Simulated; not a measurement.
# TiSe4As2Zn, PBE with spin-orbit coupling: a self-consistent calculation at fixed positions

Program: an electronic-structure code (development build), plane waves with its own PAW datasets. The cell is a known structure type with other elements put in, at an estimated volume. It was generated, and needn't be a real material.

## Input

Lengths are in Å, energies in eV and positions fractional. Keys for the starting density, mixing and convergence are left out.

```yaml
crystal:
  lattice:
    - [0.0, 5.74756727, 0.0]
    - [5.74756727, 0.0, 0.0]
    - [2.87378364, 2.87378364, -5.72806576]
  atoms:
    - { symbol: Ti, position: [0.5, 0.5, 0.0], spin: 1, spin_axis: [0.40917, 0.40917, -0.81557] }
    - { symbol: Se, position: [0.6301, 0.6301, 0.2572] }
    - { symbol: Se, position: [0.3699, 0.8873, 0.7428] }
    - { symbol: Se, position: [0.1127, 0.1127, 0.2572] }
    - { symbol: Se, position: [0.8873, 0.3699, 0.7428] }
    - { symbol: As, position: [0.75, 0.25, 0.5] }
    - { symbol: As, position: [0.25, 0.75, 0.5] }
    - { symbol: Zn, position: [0.0, 0.0, 0.0] }
kpoints:
  mp_grid: { grid: [4, 4, 3], shift: [0.5, 0.5, 0.5] }
magnetization:
  noncollinear: true
  spin_orbit: true
scf:
  occupations: { method: fermi_dirac }
hamiltonian:
  pseudopotentials: { kind: paw_fr }
  xc: pbe
basis:
  ecutwfc: 420
```

## Result

- Free energy: -37407.4981 eV per cell, -4675.9373 eV per atom (its zero depends on the PAW datasets)
- Energy extrapolated to zero smearing: -37407.3875 eV per cell
- Valence electrons: 118
- k-points at the start of the run: 26
- Spin: spinor wavefunctions
- Total spin moment of the cell: about (0.1, 0.1, -1.7) μB

Electrons near each atom are the smooth valence density's integral over a sphere (radii in Å: Ti 1.40, Se 1.40, As 1.40, Zn 1.40). The spheres may overlap, only waves up to 11 Å⁻¹ are summed, and the values aren't ionic charges. The spin moments are the program's own, under a smooth weight round each atom that overlaps its neighbours', so an atom can show some of a neighbour's spin and they needn't add up to the total.

| Atom | Electrons | Spin moment (x, y, z), μB |
|---|---|---|
| Ti 1 | 10.82 | 0.04, 0.04, -1.05 |
| Se 2 | 15.16 | 0.00, 0.00, 0.00 |
| Se 3 | 15.16 | 0.00, 0.00, 0.00 |
| Se 4 | 15.16 | 0.00, 0.00, 0.00 |
| Se 5 | 15.16 | 0.00, 0.00, 0.00 |
| As 6 | 14.07 | 0.00, 0.00, -0.03 |
| As 7 | 14.07 | 0.00, 0.00, -0.03 |
| Zn 8 | 11.31 | 0.00, 0.00, -0.02 |

Long-wave Fourier components of the smooth valence density, as its integral over the cell times exp(-iG·r), in electrons:

| h k l | d, Å | Re | Im |
|---|---|---|---|
| 0 0 1 | 5.728 | -7.95 | 0.00 |
| 0 1 1 | 5.137 | 2.63 | 0.00 |
| 1 0 1 | 5.137 | 2.63 | 0.00 |
| 0 1 0 | 5.137 | 2.63 | 0.00 |
| 1 0 0 | 5.137 | 2.63 | 0.00 |
| 1 1 1 | 4.064 | -4.86 | 0.00 |
| 1 -1 0 | 4.064 | -4.86 | 0.00 |
| 1 1 2 | 3.315 | 37.8 | 46.0 |
| 1 -1 1 | 3.315 | 37.8 | -46.0 |
| 1 -1 -1 | 3.315 | 37.8 | 46.0 |
| 1 1 0 | 3.315 | 37.8 | -46.0 |
| 0 1 2 | 3.181 | -0.86 | 0.00 |
| 1 0 2 | 3.181 | -0.86 | 0.00 |
| 0 1 -1 | 3.181 | -0.85 | 0.00 |

This state isn't known to be the ground state.
